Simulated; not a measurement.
# Tb3Mn3SiGa2, r2SCAN +U: a self-consistent calculation at fixed positions

Program: an electronic-structure code (development build), plane waves with its own PAW datasets. The cell is a slab in vacuum. It was generated, and needn't be a real material.

## Input

Lengths are in Å, energies in eV and positions fractional. Keys for the starting density, mixing and convergence are left out.

```yaml
crystal:
  lattice:
    - [4.434213, 0.0, 0.0]
    - [-0.058257, -12.424422, 0.0]
    - [0.0, 0.0, 19.91813437]
  atoms:
    - { symbol: Tb, position: [0.494636, 0.751836, 0.48169496] }
    - { symbol: Tb, position: [0.483895, 0.047111, 0.52661125] }
    - { symbol: Tb, position: [0.499092, 0.319932, 0.49118465] }
    - { symbol: Mn, position: [0.008789, 0.932558, 0.44422505] }
    - { symbol: Mn, position: [0.032009, 0.567357, 0.47332868] }
    - { symbol: Mn, position: [0.97139, 0.173608, 0.4267468] }
    - { symbol: Si, position: [0.470707, 0.564596, 0.55434516] }
    - { symbol: Ga, position: [0.975547, 0.231513, 0.54348949] }
    - { symbol: Ga, position: [0.020169, 0.90555, 0.57325321] }
kpoints:
  mp_grid: { grid: [4, 2, 1], shift: [0.5, 0.0, 0.0] }
magnetization:
  spin_polarized: false
scf:
  occupations: { method: fermi_dirac }
hamiltonian:
  pseudopotentials: { kind: paw }
  xc: r2scan
  hubbard:
    projectors: atomic
    sites:
      - { species: Mn, l: d, u: 4.87, j: 0.63 }
      - { species: Tb, l: f, u: 4.4, j: 0.74 }
efield:
  axis: 3
  dipole_correction: true
  amplitude: 0.096
basis:
  ecutwfc: 500
```

## Result

- Free energy: -49764.7254 eV per cell, -5529.4139 eV per atom (its zero depends on the PAW datasets)
- Energy extrapolated to zero smearing: -49764.5449 eV per cell
- Valence electrons: 132
- k-points at the start of the run: 4
- Spin: not polarised

Electrons near each atom are the smooth valence density's integral over a sphere (radii in Å: Tb 1.40, Mn 1.40, Si 1.40, Ga 1.40). The spheres may overlap, only waves up to 11 Å⁻¹ are summed, and the values aren't ionic charges.

| Atom | Electrons |
|---|---|
| Tb 1 | 16.64 |
| Tb 2 | 16.66 |
| Tb 3 | 16.72 |
| Mn 4 | 14.08 |
| Mn 5 | 13.98 |
| Mn 6 | 14.07 |
| Si 7 | 2.99 |
| Ga 8 | 12.18 |
| Ga 9 | 11.85 |

Eigenvalues of the Hubbard occupation matrices (for one spin):

- Tb 1 4f: 0.01 0.02 0.05 1.00 1.00 1.00 1.00
- Tb 2 4f: 0.01 0.02 0.05 1.00 1.00 1.00 1.00
- Tb 3 4f: 0.02 0.03 0.04 1.00 1.00 1.00 1.00
- Mn 4 3d: 0.04 0.07 0.95 0.96 0.97
- Mn 5 3d: 0.03 0.06 0.93 0.96 0.98
- Mn 6 3d: 0.04 0.06 0.94 0.96 0.97

Long-wave Fourier components of the smooth valence density, as its integral over the cell times exp(-iG·r), in electrons:

| h k l | d, Å | Re | Im |
|---|---|---|---|
| 0 0 1 | 19.918 | -125 | -3.69 |
| 0 1 0 | 12.424 | 25.1 | -8.58 |
| 0 1 1 | 10.542 | -23.3 | 9.77 |
| 0 1 -1 | 10.542 | -21.6 | 6.22 |
| 0 0 2 | 9.959 | 106 | 6.89 |
| 0 1 2 | 7.771 | 15.5 | -10.1 |
| 0 1 -2 | 7.771 | 14.7 | -2.69 |
| 0 0 3 | 6.639 | -80.5 | -9.27 |
| 0 2 0 | 6.212 | -7.95 | -1.39 |
| 0 2 1 | 5.931 | 3.69 | 4.44 |
| 0 2 -1 | 5.931 | 12.3 | -1.52 |
| 0 1 3 | 5.856 | -2.86 | 9.91 |
| 0 1 -3 | 5.856 | -7.07 | -1.66 |
| 0 2 2 | 5.271 | -0.99 | -6.75 |

This state isn't known to be the ground state.
